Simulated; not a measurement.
# ClBr2O2H4, PBEsol: a self-consistent calculation at fixed positions

Program: an electronic-structure code (development build), plane waves with its own PAW datasets. The cell is a known structure type with other elements put in, at an estimated volume. It was generated, and needn't be a real material.

## Input

Lengths are in Å, energies in eV and positions fractional. Keys for the starting density, mixing and convergence are left out.

```yaml
crystal:
  lattice:
    - [3.884738, 4.48393, 0.0]
    - [3.884738, -4.48393, 0.0]
    - [0.569686, 0.0, -3.775788]
  atoms:
    - { symbol: Cl, position: [0.0, 0.0, 0.0] }
    - { symbol: Br, position: [0.23723, 0.23723, 0.4412] }
    - { symbol: Br, position: [0.76277, 0.76277, 0.5588] }
    - { symbol: O, position: [0.2342, 0.7658, 0.0] }
    - { symbol: O, position: [0.7658, 0.2342, 0.0] }
    - { symbol: H, position: [0.40955, 0.80195, 0.977] }
    - { symbol: H, position: [0.19805, 0.59045, 0.023] }
    - { symbol: H, position: [0.59045, 0.19805, 0.023] }
    - { symbol: H, position: [0.80195, 0.40955, 0.977] }
kpoints:
  mp_grid: { grid: [3, 3, 5], shift: [0.5, 0.5, 0.0] }
magnetization:
  spin_polarized: false
scf:
  occupations: { method: methfessel_paxton, width: 0.0101 }
  lower_state_search: "off"
hamiltonian:
  pseudopotentials: { kind: paw }
  xc: pbesol
basis:
  ecutwfc: 420
```

## Result

- Free energy: -7714.5046 eV per cell, -857.1672 eV per atom (its zero depends on the PAW datasets)
- Energy extrapolated to zero smearing: -7714.5047 eV per cell
- Valence electrons: 37
- k-points at the start of the run: 16
- Spin: not polarised

Electrons near each atom are the smooth valence density's integral over a sphere (radii in Å: Cl 1.28, Br 1.40, O 0.95, H 0.66). The spheres may overlap, only waves up to 11 Å⁻¹ are summed, and the values aren't ionic charges.

| Atom | Electrons |
|---|---|
| Cl 1 | 6.06 |
| Br 2 | 5.95 |
| Br 3 | 5.95 |
| O 4 | 5.86 |
| O 5 | 5.86 |
| H 6 | 0.89 |
| H 7 | 0.89 |
| H 8 | 0.89 |
| H 9 | 0.89 |

Long-wave Fourier components of the smooth valence density, as its integral over the cell times exp(-iG·r), in electrons:

| h k l | d, Å | Re | Im |
|---|---|---|---|
| 0 1 0 | 5.834 | 6.84 | 0.00 |
| 1 0 0 | 5.834 | 6.84 | 0.00 |
| 1 -1 0 | 4.484 | 1.79 | 0.00 |
| 1 1 0 | 3.841 | 7.21 | 0.00 |
| 0 0 1 | 3.776 | 9.05 | 0.00 |
| 0 1 1 | 3.348 | 1.17 | 0.00 |
| 1 0 1 | 3.348 | 1.17 | 0.00 |
| 0 1 -1 | 3.018 | 5.43 | 0.00 |
| 1 0 -1 | 3.018 | 5.43 | 0.00 |
| 1 1 1 | 2.919 | 17.3 | 0.00 |
| 0 2 0 | 2.917 | -11.2 | 0.00 |
| 2 0 0 | 2.917 | -11.2 | 0.00 |
| 1 -1 1 | 2.888 | -11.5 | 0.00 |
| 1 -1 -1 | 2.888 | -11.5 | 0.00 |

This state isn't known to be the ground state.
